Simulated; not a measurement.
# NdB6, PBE: a self-consistent calculation at fixed positions

Program: an electronic-structure code (development build), plane waves with its own PAW datasets. The cell is strained, with displaced atoms. It was generated, and needn't be a real material.

## Input

Lengths are in Å, energies in eV and positions fractional. Keys for the starting density, mixing and convergence are left out.

```yaml
crystal:
  lattice:
    - [4.074333, 0.002395, 0.001755]
    - [0.002395, 4.098174, 0.029121]
    - [0.001755, 0.029121, 4.099312]
  atoms:
    - { symbol: Nd, position: [0.018378, 0.998674, 0.990547] }
    - { symbol: B, position: [0.201846, 0.486323, 0.505653] }
    - { symbol: B, position: [0.551351, 0.199325, 0.510644] }
    - { symbol: B, position: [0.766271, 0.492602, 0.470525] }
    - { symbol: B, position: [0.513069, 0.780791, 0.46781] }
    - { symbol: B, position: [0.535415, 0.461775, 0.262389] }
    - { symbol: B, position: [0.466037, 0.524688, 0.753591] }
kpoints:
  mp_grid: { grid: [5, 5, 5], shift: [0.0, 0.0, 0.0] }
magnetization:
  spin_polarized: false
scf:
  occupations: { method: fermi_dirac }
  lower_state_search: "off"
hamiltonian:
  pseudopotentials: { kind: paw }
  xc: pbe
basis:
  ecutwfc: 420
```

## Result

- Free energy: -8262.2708 eV per cell, -1180.3244 eV per atom (its zero depends on the PAW datasets)
- Energy extrapolated to zero smearing: -8261.9924 eV per cell
- Valence electrons: 32
- k-points at the start of the run: 63
- Spin: not polarised

Electrons near each atom are the smooth valence density's integral over a sphere (radii in Å: Nd 1.40, B 1.15). The spheres may overlap, only waves up to 11 Å⁻¹ are summed, and the values aren't ionic charges.

| Atom | Electrons |
|---|---|
| Nd 1 | 11.51 |
| B 2 | 3.74 |
| B 3 | 4.04 |
| B 4 | 4.58 |
| B 5 | 4.02 |
| B 6 | 4.47 |
| B 7 | 3.87 |

Long-wave Fourier components of the smooth valence density, as the integral over the cell of the density times exp(-iG·r), in electrons:

| h k l | d, Å | Re | Im |
|---|---|---|---|
| 0 0 1 | 4.099 | 0.76 | -0.06 |
| 0 1 0 | 4.098 | 1.87 | -0.32 |
| 1 0 0 | 4.074 | 1.73 | -0.08 |
| 0 1 1 | 2.919 | 8.32 | 0.83 |
| 1 1 0 | 2.891 | 8.05 | -0.67 |
| 1 0 1 | 2.891 | 9.36 | -0.83 |
| 1 0 -1 | 2.888 | 7.44 | -2.02 |
| 1 -1 0 | 2.888 | 7.24 | -0.71 |
| 0 1 -1 | 2.878 | 8.54 | -0.34 |
| 1 1 1 | 2.374 | 4.55 | -0.15 |
| 1 -1 -1 | 2.371 | 6.27 | -0.88 |
| 1 1 -1 | 2.351 | 5.45 | -0.66 |
| 1 -1 1 | 2.350 | 4.54 | -0.34 |
| 0 0 2 | 2.050 | 4.48 | 0.96 |

This state isn't known to be the ground state. Spin polarisation was switched off, and a magnetic state may lie much lower.
